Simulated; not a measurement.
# La3Ni2N3B2, r2SCAN: a self-consistent calculation at fixed positions

Program: an electronic-structure code (development build), plane waves with its own PAW datasets. The cell matches entry 1535288 of the Crystallography Open Database, at 1.016 times its volume per atom.

## Input

Lengths are in Å, energies in eV and positions fractional. Keys for the starting density, mixing and convergence are left out.

```yaml
crystal:
  lattice:
    - [-1.87478154, 1.87478154, 10.33655862]
    - [1.87478154, -1.87478154, 10.33655862]
    - [1.87478154, 1.87478154, -10.33655862]
  atoms:
    - { symbol: La, position: [0.37054, 0.37054, 0.0] }
    - { symbol: La, position: [0.62946, 0.62946, 0.0] }
    - { symbol: Ni, position: [0.25, 0.75, 0.5] }
    - { symbol: Ni, position: [0.75, 0.25, 0.5] }
    - { symbol: "N", position: [0.1242, 0.1242, 0.0] }
    - { symbol: "N", position: [0.8758, 0.8758, 0.0] }
    - { symbol: La, position: [0.0, 0.0, 0.0] }
    - { symbol: "N", position: [0.5, 0.5, 0.0] }
    - { symbol: B, position: [0.1937, 0.1937, 0.0] }
    - { symbol: B, position: [0.8063, 0.8063, 0.0] }
kpoints:
  mp_grid: { grid: [5, 5, 7], shift: [0.0, 0.0, 0.5] }
magnetization:
  spin_polarized: false
scf:
  occupations: { method: fermi_dirac }
  lower_state_search: "off"
hamiltonian:
  pseudopotentials: { kind: paw }
  xc: r2scan
basis:
  ecutwfc: 500
```

## Result

- Free energy: -31963.5303 eV per cell, -3196.3530 eV per atom (its zero depends on the PAW datasets)
- Energy extrapolated to zero smearing: -31963.4529 eV per cell
- Valence electrons: 90
- k-points at the start of the run: 54
- Spin: not polarised

Electrons near each atom are the smooth valence density's integral over a sphere (radii in Å: La 1.40, Ni 1.38, N 1.02, B 1.15). The spheres may overlap, only waves up to 11 Å⁻¹ are summed, and the values aren't ionic charges.

| Atom | Electrons |
|---|---|
| La 1 | 8.30 |
| La 2 | 8.30 |
| Ni 3 | 17.93 |
| Ni 4 | 17.93 |
| N 5 | 5.08 |
| N 6 | 5.08 |
| La 7 | 8.27 |
| N 8 | 4.74 |
| B 9 | 3.42 |
| B 10 | 3.42 |

Long-wave Fourier components of the smooth valence density, as its integral over the cell times exp(-iG·r), in electrons:

| h k l | d, Å | Re | Im |
|---|---|---|---|
| 1 1 -1 | 10.337 | -25.5 | 0.00 |
| 2 2 -2 | 5.168 | 21.6 | 0.00 |
| 0 1 0 | 3.689 | 0.79 | 0.00 |
| 0 1 -1 | 3.689 | 0.79 | 0.00 |
| 1 0 0 | 3.689 | 0.79 | 0.00 |
| 1 0 -1 | 3.689 | 0.79 | 0.00 |
| 3 3 -3 | 3.446 | -17.0 | 0.00 |
| 1 2 -2 | 3.294 | 0.15 | 0.00 |
| 1 2 -1 | 3.294 | 0.15 | 0.00 |
| 2 1 -2 | 3.294 | 0.15 | 0.00 |
| 2 1 -1 | 3.294 | 0.15 | 0.00 |
| 2 3 -3 | 2.777 | 1.89 | 0.00 |
| 2 3 -2 | 2.777 | 1.89 | 0.00 |
| 3 2 -3 | 2.777 | 1.89 | 0.00 |

This state isn't known to be the ground state.
